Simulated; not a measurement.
# CoV2O6, a composed functional: a self-consistent calculation at fixed positions

Program: an electronic-structure code (development build), plane waves with its own PAW datasets. The cell is disordered. It was generated, and needn't be a real material.

## Input

Lengths are in Å, energies in eV and positions fractional. Keys for the starting density, mixing and convergence are left out.

```yaml
crystal:
  lattice:
    - [4.965845, -0.534067, -0.548712]
    - [-0.424899, 4.619695, 0.137639]
    - [0.021149, 1.105193, 4.732842]
  atoms:
    - { symbol: Co, position: [0.326377, 0.14472, 0.570332] }
    - { symbol: V, position: [0.20495, 0.450811, 0.968806] }
    - { symbol: V, position: [0.577226, 0.007194, 0.136835] }
    - { symbol: O, position: [0.936765, 0.302076, 0.377928] }
    - { symbol: O, position: [0.801176, 0.064672, 0.70654] }
    - { symbol: O, position: [0.711418, 0.524948, 0.738888] }
    - { symbol: O, position: [0.001241, 0.65, 0.501481] }
    - { symbol: O, position: [0.65723, 0.503813, 0.365016] }
    - { symbol: O, position: [0.846557, 0.678524, 0.048667] }
kpoints:
  mp_grid: { grid: [4, 4, 4], shift: [0.0, 0.0, 0.5] }
magnetization:
  spin_polarized: false
scf:
  occupations: { method: cold, width: 0.0135 }
  lower_state_search: "off"
hamiltonian:
  pseudopotentials: { kind: paw }
  xc: { exchange: { rpbe: 0.21, pbe: 0.79 }, correlation: pbe }
basis:
  ecutwfc: 420
```

## Result

- Free energy: -14334.7952 eV per cell, -1592.7550 eV per atom (its zero depends on the PAW datasets)
- Energy extrapolated to zero smearing: -14334.7953 eV per cell
- Valence electrons: 79
- k-points at the start of the run: 32
- Spin: not polarised

Electrons near each atom are the smooth valence density's integral over a sphere (radii in Å: Co 1.39, V 1.40, O 0.95). The spheres may overlap, only waves up to 11 Å⁻¹ are summed, and the values aren't ionic charges.

| Atom | Electrons |
|---|---|
| Co 1 | 16.10 |
| V 2 | 11.52 |
| V 3 | 11.55 |
| O 4 | 5.41 |
| O 5 | 5.33 |
| O 6 | 5.33 |
| O 7 | 5.35 |
| O 8 | 5.43 |
| O 9 | 5.37 |

Long-wave Fourier components of the smooth valence density, as its integral over the cell times exp(-iG·r), in electrons:

| h k l | d, Å | Re | Im |
|---|---|---|---|
| 1 0 0 | 4.908 | -2.63 | 2.38 |
| 0 0 1 | 4.685 | -5.50 | 1.74 |
| 0 1 0 | 4.419 | -2.84 | -12.1 |
| 0 1 1 | 3.677 | -1.81 | 10.2 |
| 1 -1 0 | 3.612 | -1.81 | -7.21 |
| 1 0 -1 | 3.532 | -7.49 | 0.89 |
| 1 -1 -1 | 3.289 | -8.93 | 11.4 |
| 1 0 1 | 3.262 | 5.19 | 5.49 |
| 1 1 0 | 3.032 | -25.0 | 4.09 |
| 0 1 -1 | 2.892 | -9.04 | 9.55 |
| 1 1 1 | 2.687 | -3.18 | 13.8 |
| 1 -1 1 | 2.566 | -0.28 | 25.3 |
| 2 0 0 | 2.454 | -11.0 | 2.70 |
| 1 1 -1 | 2.423 | -0.05 | 10.2 |

This state isn't known to be the ground state.
